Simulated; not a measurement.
# Tl4Se4, a composed functional: a self-consistent calculation at fixed positions

Program: an electronic-structure code (development build), plane waves with its own PAW datasets. The cell is strained, with displaced atoms. It was generated, and needn't be a real material.

## Input

Lengths are in Å, energies in eV and positions fractional. Keys for the starting density, mixing and convergence are left out.

```yaml
crystal:
  lattice:
    - [-3.986579, 3.979703, 3.475214]
    - [3.985521, -3.967357, 3.459857]
    - [3.969238, 3.950016, -3.461069]
  atoms:
    - { symbol: Tl, position: [0.296081, 0.23425, 0.979928] }
    - { symbol: Tl, position: [0.690309, 0.716617, 0.965432] }
    - { symbol: Tl, position: [0.730351, 0.263351, 0.491232] }
    - { symbol: Tl, position: [0.245217, 0.741151, 0.522182] }
    - { symbol: Se, position: [0.626763, 0.163516, 0.781067] }
    - { symbol: Se, position: [0.124953, 0.322609, 0.485892] }
    - { symbol: Se, position: [0.314572, 0.804663, 0.152897] }
    - { symbol: Se, position: [0.806362, 0.681499, 0.487623] }
kpoints:
  mp_grid: { grid: [4, 4, 3], shift: [0.0, 0.5, 0.5] }
magnetization:
  spin_polarized: false
scf:
  occupations: { method: fermi_dirac }
  lower_state_search: "off"
hamiltonian:
  pseudopotentials: { kind: paw }
  xc: { exchange: { pbe: 0.11, rpbe: 0.89 }, correlation: lda }
basis:
  ecutwfc: 420
```

## Result

- Free energy: -68263.6126 eV per cell, -8532.9516 eV per atom (its zero depends on the PAW datasets)
- Energy extrapolated to zero smearing: -68263.6120 eV per cell
- Valence electrons: 116
- k-points at the start of the run: 24
- Spin: not polarised

Electrons near each atom are the smooth valence density's integral over a sphere (radii in Å: Tl 1.40, Se 1.40). The spheres may overlap, only waves up to 11 Å⁻¹ are summed, and the values aren't ionic charges.

| Atom | Electrons |
|---|---|
| Tl 1 | 11.22 |
| Tl 2 | 11.20 |
| Tl 3 | 11.60 |
| Tl 4 | 11.55 |
| Se 5 | 15.37 |
| Se 6 | 15.23 |
| Se 7 | 15.07 |
| Se 8 | 15.09 |

Long-wave Fourier components of the smooth valence density, as its integral over the cell times exp(-iG·r), in electrons:

| h k l | d, Å | Re | Im |
|---|---|---|---|
| 1 -1 0 | 5.628 | -14.0 | -3.12 |
| 0 0 1 | 5.604 | -17.5 | 4.32 |
| 1 0 0 | 5.229 | -8.15 | -0.03 |
| 1 0 -1 | 5.228 | -6.27 | -1.80 |
| 0 1 0 | 5.227 | -2.60 | 1.26 |
| 0 1 -1 | 5.211 | -3.17 | 0.94 |
| 1 -1 -1 | 3.977 | 7.30 | -2.82 |
| 1 -1 1 | 3.965 | 14.9 | -3.99 |
| 1 1 -1 | 3.467 | 16.8 | 2.64 |
| 2 -1 -1 | 3.171 | -39.2 | -6.96 |
| 2 -1 0 | 3.168 | 29.1 | 14.7 |
| 1 -2 0 | 3.166 | -22.8 | -5.87 |
| 0 1 1 | 3.161 | 29.4 | 7.06 |
| 1 -2 1 | 3.159 | 38.0 | 9.87 |

This state isn't known to be the ground state.
